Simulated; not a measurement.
# Ni2TiSn, PBE: a self-consistent calculation at fixed positions

Program: an electronic-structure code (development build), plane waves with its own PAW datasets. The cell matches entry 1538588 of the Crystallography Open Database, at 1.002 times its volume per atom.

## Input

Lengths are in Å, energies in eV and positions fractional. Keys for the starting density, mixing and convergence are left out.

```yaml
crystal:
  lattice:
    - [0.0, 3.046309, 3.046309]
    - [3.046309, 0.0, 3.046309]
    - [3.046309, 3.046309, 0.0]
  atoms:
    - { symbol: Ni, position: [0.25, 0.25, 0.25] }
    - { symbol: Ni, position: [0.75, 0.75, 0.75] }
    - { symbol: Ti, position: [0.5, 0.5, 0.5] }
    - { symbol: Sn, position: [0.0, 0.0, 0.0] }
kpoints:
  mp_grid: { grid: [5, 5, 5], shift: [0.0, 0.0, 0.0] }
magnetization:
  spin_polarized: false
scf:
  occupations: { method: gaussian, width: 0.0492 }
  lower_state_search: "off"
hamiltonian:
  pseudopotentials: { kind: paw }
  xc: pbe
basis:
  ecutwfc: 420
```

## Result

- Free energy: -20205.0672 eV per cell, -5051.2668 eV per atom (its zero depends on the PAW datasets)
- Energy extrapolated to zero smearing: -20205.0659 eV per cell
- Valence electrons: 62
- k-points at the start of the run: 10
- Spin: not polarised

Electrons near each atom are the smooth valence density's integral over a sphere (radii in Å: Ni 1.38, Ti 1.40, Sn 1.40). The spheres may overlap, only waves up to 11 Å⁻¹ are summed, and the values aren't ionic charges.

| Atom | Electrons |
|---|---|
| Ni 1 | 17.82 |
| Ni 2 | 17.82 |
| Ti 3 | 11.05 |
| Sn 4 | 12.64 |

Long-wave Fourier components of the smooth valence density, as its integral over the cell times exp(-iG·r), in electrons:

| h k l | d, Å | Re | Im |
|---|---|---|---|
| 0 0 1 | 3.518 | 1.07 | 0.00 |
| 0 1 0 | 3.518 | 1.07 | 0.00 |
| 1 0 0 | 3.518 | 1.07 | 0.00 |
| 1 1 1 | 3.518 | 1.07 | 0.00 |
| 0 1 1 | 3.046 | -11.9 | 0.00 |
| 1 0 1 | 3.046 | -11.9 | 0.00 |
| 1 1 0 | 3.046 | -11.9 | 0.00 |
| 0 1 -1 | 2.154 | 33.2 | 0.00 |
| 1 0 -1 | 2.154 | 33.2 | 0.00 |
| 1 1 2 | 2.154 | 33.2 | 0.00 |
| 1 -1 0 | 2.154 | 33.2 | 0.00 |
| 1 2 1 | 2.154 | 33.2 | 0.00 |
| 2 1 1 | 2.154 | 33.2 | 0.00 |
| 1 1 -1 | 1.837 | 0.35 | 0.00 |

This state isn't known to be the ground state.
